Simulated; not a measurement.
# Sc3Hg3Sn3, PBE: a self-consistent calculation at fixed positions

Program: an electronic-structure code (development build), plane waves with its own PAW datasets. The cell is a known structure type with other elements put in, at an estimated volume. It was generated, and needn't be a real material.

## Input

Lengths are in Å, energies in eV and positions fractional. Keys for the starting density, mixing and convergence are left out.

```yaml
crystal:
  lattice:
    - [3.661579, 6.342039, 0.0]
    - [-3.661579, 6.342039, 0.0]
    - [0.0, 0.0, 4.486753]
  atoms:
    - { symbol: Sc, position: [0.5618, 0.4382, 0.5] }
    - { symbol: Sc, position: [0.4382, 0.0, 0.5] }
    - { symbol: Sc, position: [0.0, 0.5618, 0.5] }
    - { symbol: Hg, position: [0.2434, 0.7566, 0.0] }
    - { symbol: Hg, position: [0.7566, 0.0, 0.0] }
    - { symbol: Hg, position: [0.0, 0.2434, 0.0] }
    - { symbol: Sn, position: [0.6667, 0.6666, 0.0] }
    - { symbol: Sn, position: [0.3333, 0.3334, 0.0] }
    - { symbol: Sn, position: [0.0, 0.0, 0.5] }
kpoints:
  mp_grid: { grid: [3, 3, 4], shift: [0.0, 0.0, 0.0] }
magnetization:
  spin_polarized: false
scf:
  occupations: { method: fermi_dirac }
  lower_state_search: "off"
hamiltonian:
  pseudopotentials: { kind: paw }
  xc: pbe
basis:
  ecutwfc: 420
```

## Result

- Free energy: -65922.2254 eV per cell, -7324.6917 eV per atom (its zero depends on the PAW datasets)
- Energy extrapolated to zero smearing: -65922.0970 eV per cell
- Valence electrons: 135
- k-points at the start of the run: 12
- Spin: not polarised

Electrons near each atom are the smooth valence density's integral over a sphere (radii in Å: Sc 1.40, Hg 1.40, Sn 1.40). The spheres may overlap, only waves up to 11 Å⁻¹ are summed, and the values aren't ionic charges.

| Atom | Electrons |
|---|---|
| Sc 1 | 9.39 |
| Sc 2 | 9.39 |
| Sc 3 | 9.39 |
| Hg 4 | 18.72 |
| Hg 5 | 18.72 |
| Hg 6 | 18.72 |
| Sn 7 | 12.41 |
| Sn 8 | 12.41 |
| Sn 9 | 12.37 |

Long-wave Fourier components of the smooth valence density, as its integral over the cell times exp(-iG·r), in electrons:

| h k l | d, Å | Re | Im |
|---|---|---|---|
| 0 1 0 | 6.342 | 11.2 | 0.00 |
| 1 1 0 | 6.342 | 11.2 | 0.00 |
| 1 0 0 | 6.342 | 11.2 | 0.00 |
| 0 0 1 | 4.487 | 33.9 | 0.00 |
| 0 1 1 | 3.663 | 2.79 | 0.00 |
| 0 1 -1 | 3.663 | 2.79 | 0.00 |
| 1 0 1 | 3.663 | 2.80 | 0.00 |
| 1 0 -1 | 3.663 | 2.80 | 0.00 |
| 1 1 1 | 3.663 | 2.80 | 0.00 |
| 1 1 -1 | 3.663 | 2.80 | 0.00 |
| 1 2 0 | 3.662 | 7.15 | 17.0 |
| 1 -1 0 | 3.662 | 7.15 | 17.0 |
| 2 1 0 | 3.662 | 7.15 | -17.0 |
| 0 2 0 | 3.171 | 2.87 | 0.00 |

This state isn't known to be the ground state.
